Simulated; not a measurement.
# Mg5Se5CrS2Li, PBE: a self-consistent calculation at fixed positions

Program: an electronic-structure code (development build), plane waves with its own PAW datasets. The cell is a stack of two films. It was generated, and needn't be a real material.

## Input

Lengths are in Å, energies in eV and positions fractional. Keys for the starting density, mixing and convergence are left out.

```yaml
crystal:
  lattice:
    - [3.890096, -0.060141, 0.127582]
    - [1.99713, -3.478054, 0.036347]
    - [0.872801, 0.216791, 25.30278]
  atoms:
    - { symbol: Mg, position: [0.292939, 0.643921, 0.056144] }
    - { symbol: Mg, position: [0.611459, 0.963343, 0.212475] }
    - { symbol: Mg, position: [0.974531, 0.283575, 0.363761] }
    - { symbol: Mg, position: [0.287759, 0.641371, 0.518105] }
    - { symbol: Mg, position: [0.608884, 0.97437, 0.667753] }
    - { symbol: Se, position: [0.639766, 0.955048, 0.097011] }
    - { symbol: Se, position: [0.971077, 0.319422, 0.246801] }
    - { symbol: Se, position: [0.29614, 0.616391, 0.401013] }
    - { symbol: Se, position: [0.635317, 0.943226, 0.553538] }
    - { symbol: Se, position: [0.943903, 0.295171, 0.708387] }
    - { symbol: Cr, position: [0.409021, 0.17938, 0.858089] }
    - { symbol: S, position: [0.709319, 0.519666, 0.900074] }
    - { symbol: S, position: [0.088934, 0.844423, 0.814461] }
    - { symbol: Li, position: [0.430398, 0.171119, 0.95679] }
kpoints:
  mp_grid: { grid: [5, 5, 1], shift: [0.0, 0.5, 0.0] }
magnetization:
  spin_polarized: false
scf:
  occupations: { method: fermi_dirac }
  lower_state_search: "off"
hamiltonian:
  pseudopotentials: { kind: paw }
  xc: pbe
basis:
  ecutwfc: 420
```

## Result

- Free energy: -42360.6630 eV per cell, -3025.7616 eV per atom (its zero depends on the PAW datasets)
- Energy extrapolated to zero smearing: -42360.5168 eV per cell
- Valence electrons: 159
- k-points at the start of the run: 13
- Spin: not polarised

Electrons near each atom are the smooth valence density's integral over a sphere (radii in Å: Mg 1.40, Se 1.40, Cr 1.40, S 1.32, Li 1.40). The spheres may overlap, only waves up to 11 Å⁻¹ are summed, and the values aren't ionic charges.

| Atom | Electrons |
|---|---|
| Mg 1 | 9.06 |
| Mg 2 | 9.19 |
| Mg 3 | 9.09 |
| Mg 4 | 9.14 |
| Mg 5 | 9.06 |
| Se 6 | 15.15 |
| Se 7 | 15.22 |
| Se 8 | 15.18 |
| Se 9 | 15.21 |
| Se 10 | 15.07 |
| Cr 11 | 13.17 |
| S 12 | 5.28 |
| S 13 | 5.15 |
| Li 14 | 2.61 |

Long-wave Fourier components of the smooth valence density, as its integral over the cell times exp(-iG·r), in electrons:

| h k l | d, Å | Re | Im |
|---|---|---|---|
| 0 0 1 | 25.258 | -9.63 | -3.90 |
| 0 0 2 | 12.629 | -7.33 | -5.26 |
| 0 0 3 | 8.419 | -7.48 | -4.00 |
| 0 0 4 | 6.314 | -10.3 | -6.06 |
| 0 0 5 | 5.051 | -15.3 | -15.7 |
| 0 0 6 | 4.210 | -22.8 | -61.5 |
| 0 0 7 | 3.608 | -4.51 | 57.2 |
| 0 1 0 | 3.446 | 12.9 | -7.37 |
| 1 1 0 | 3.429 | -19.1 | 5.49 |
| 0 1 -1 | 3.423 | 1.14 | -15.7 |
| 1 1 1 | 3.421 | -13.6 | -0.99 |
| 0 1 1 | 3.406 | 14.7 | 2.48 |
| 1 1 -1 | 3.375 | -7.14 | 8.31 |
| 1 1 2 | 3.352 | 21.9 | 49.8 |

This state isn't known to be the ground state.
